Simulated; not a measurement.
# F6MoK, a composed functional: a self-consistent calculation at fixed positions

Program: an electronic-structure code (development build), plane waves with its own PAW datasets. The cell is a known structure type with other elements put in, at an estimated volume. It was generated, and needn't be a real material.

## Input

Lengths are in Å, energies in eV and positions fractional. Keys for the starting density, mixing and convergence are left out.

```yaml
crystal:
  lattice:
    - [0.0, 4.287098, 4.287098]
    - [4.287098, 0.0, 4.287098]
    - [4.287098, 4.287098, 0.0]
  atoms:
    - { symbol: F, position: [0.788, 0.212, 0.212] }
    - { symbol: F, position: [0.212, 0.788, 0.212] }
    - { symbol: F, position: [0.212, 0.788, 0.788] }
    - { symbol: F, position: [0.788, 0.212, 0.788] }
    - { symbol: F, position: [0.212, 0.212, 0.788] }
    - { symbol: F, position: [0.788, 0.788, 0.212] }
    - { symbol: Mo, position: [0.0, 0.0, 0.0] }
    - { symbol: K, position: [0.5, 0.5, 0.5] }
kpoints:
  mp_grid: { grid: [2, 2, 2], shift: [0, 0, 0] }
magnetization:
  spin_polarized: false
scf:
  occupations: { method: methfessel_paxton, width: 0.0631 }
hamiltonian:
  pseudopotentials: { kind: paw }
  xc: { exchange: pbe, correlation: pbe, exx: { coeff: 0.132 } }
basis:
  ecutwfc: 420
```

## Result

The hybrid ran on the mesh above. Its free energy and density were then corrected to a 4×4×4 mesh, by adding the change that a PBE run showed between the two meshes.

- Free energy: -11348.3686 eV per cell, -1418.5461 eV per atom (its zero depends on the PAW datasets)
- Valence electrons: 65
- k-points at the start of the run: 3
- Spin: not polarised

Electrons near each atom are the smooth valence density's integral over a sphere (radii in Å: F 0.96, Mo 1.40, K 1.40). The spheres may overlap, only waves up to 11 Å⁻¹ are summed, and the values aren't ionic charges.

| Atom | Electrons |
|---|---|
| F 1 | 6.80 |
| F 2 | 6.80 |
| F 3 | 6.80 |
| F 4 | 6.80 |
| F 5 | 6.80 |
| F 6 | 6.80 |
| Mo 7 | 14.63 |
| K 8 | 7.91 |

Long-wave Fourier components of the smooth valence density, as its integral over the cell times exp(-iG·r), in electrons:

| h k l | d, Å | Re | Im |
|---|---|---|---|
| 0 0 1 | 4.950 | 12.7 | 0.00 |
| 0 1 0 | 4.950 | 12.7 | 0.00 |
| 1 0 0 | 4.950 | 12.7 | 0.00 |
| 1 1 1 | 4.950 | 12.7 | 0.00 |
| 0 1 1 | 4.287 | 30.1 | 0.00 |
| 1 0 1 | 4.287 | 30.1 | 0.00 |
| 1 1 0 | 4.287 | 30.1 | 0.00 |
| 1 2 1 | 3.031 | 4.08 | 0.00 |
| 2 1 1 | 3.031 | 4.08 | 0.00 |
| 0 1 -1 | 3.031 | 4.08 | 0.00 |
| 1 0 -1 | 3.031 | 4.08 | 0.00 |
| 1 1 2 | 3.031 | 4.08 | 0.00 |
| 1 -1 0 | 3.031 | 4.08 | 0.00 |
| 0 1 2 | 2.585 | 0.15 | 0.00 |

This state isn't known to be the ground state.
